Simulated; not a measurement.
# Cd4Cl4O4H4, PBE: a self-consistent calculation at fixed positions

Program: an electronic-structure code (development build), plane waves with its own PAW datasets. The cell is strained, with displaced atoms. It was generated, and needn't be a real material.

## Input

Lengths are in Å, energies in eV and positions fractional. Keys for the starting density, mixing and convergence are left out.

```yaml
crystal:
  lattice:
    - [5.584205, 3.201247, 0.033447]
    - [-1.869012, 3.214428, -0.019724]
    - [1.932195, 3.187, 10.382318]
  atoms:
    - { symbol: Cd, position: [0.161066, 0.489923, 0.999295] }
    - { symbol: Cd, position: [0.65598, 0.996368, 0.001555] }
    - { symbol: Cd, position: [0.07896, 0.729661, 0.507454] }
    - { symbol: Cd, position: [0.576765, 0.253979, 0.505926] }
    - { symbol: Cl, position: [0.503481, 0.845002, 0.340503] }
    - { symbol: Cl, position: [0.013532, 0.356347, 0.330813] }
    - { symbol: Cl, position: [0.384925, 0.082072, 0.846138] }
    - { symbol: Cl, position: [0.932346, 0.572626, 0.845446] }
    - { symbol: O, position: [0.434226, 0.456343, 0.097743] }
    - { symbol: O, position: [0.950844, 0.98017, 0.110697] }
    - { symbol: O, position: [0.191291, 0.222701, 0.599258] }
    - { symbol: O, position: [0.705087, 0.69615, 0.604706] }
    - { symbol: H, position: [0.992204, 0.97677, 0.999404] }
    - { symbol: H, position: [0.510048, 0.493253, 0.003199] }
    - { symbol: H, position: [0.241975, 0.244108, 0.49423] }
    - { symbol: H, position: [0.732673, 0.709638, 0.509445] }
kpoints:
  mp_grid: { grid: [3, 5, 2], shift: [0.0, 0.5, 0.5] }
magnetization:
  spin_polarized: false
scf:
  occupations: { method: fermi_dirac }
  lower_state_search: "off"
hamiltonian:
  pseudopotentials: { kind: paw }
  xc: pbe
basis:
  ecutwfc: 420
```

## Result

- Free energy: -39670.1395 eV per cell, -2479.3837 eV per atom (its zero depends on the PAW datasets)
- Energy extrapolated to zero smearing: -39670.1395 eV per cell
- Valence electrons: 136
- k-points at the start of the run: 15
- Spin: not polarised

Electrons near each atom are the smooth valence density's integral over a sphere (radii in Å: Cd 1.40, Cl 1.28, O 0.95, H 0.66). The spheres may overlap, only waves up to 11 Å⁻¹ are summed, and the values aren't ionic charges.

| Atom | Electrons |
|---|---|
| Cd 1 | 18.73 |
| Cd 2 | 18.58 |
| Cd 3 | 18.65 |
| Cd 4 | 18.59 |
| Cl 5 | 6.16 |
| Cl 6 | 6.15 |
| Cl 7 | 6.22 |
| Cl 8 | 6.20 |
| O 9 | 5.72 |
| O 10 | 5.55 |
| O 11 | 5.65 |
| O 12 | 5.71 |
| H 13 | 0.74 |
| H 14 | 1.05 |
| H 15 | 0.85 |
| H 16 | 1.03 |

Long-wave Fourier components of the smooth valence density, as its integral over the cell times exp(-iG·r), in electrons:

| h k l | d, Å | Re | Im |
|---|---|---|---|
| 0 0 1 | 10.375 | 0.64 | 0.89 |
| 1 0 1 | 6.165 | 0.70 | -0.61 |
| 1 0 0 | 6.129 | 1.04 | -2.72 |
| 0 0 2 | 5.187 | 67.8 | -4.07 |
| 1 0 2 | 4.736 | -0.22 | -0.83 |
| 1 0 -1 | 4.688 | -0.57 | -1.74 |
| 0 1 0 | 3.667 | -3.47 | -1.66 |
| 0 1 1 | 3.653 | 2.52 | -2.21 |
| 1 0 3 | 3.504 | -1.60 | 3.32 |
| 1 0 -2 | 3.471 | -3.03 | -0.29 |
| 0 0 3 | 3.458 | 0.14 | 5.21 |
| 0 1 -1 | 3.289 | 3.05 | -0.16 |
| 0 1 2 | 3.260 | -3.13 | -0.90 |
| 1 -1 0 | 3.228 | -15.9 | 1.95 |

This state isn't known to be the ground state.
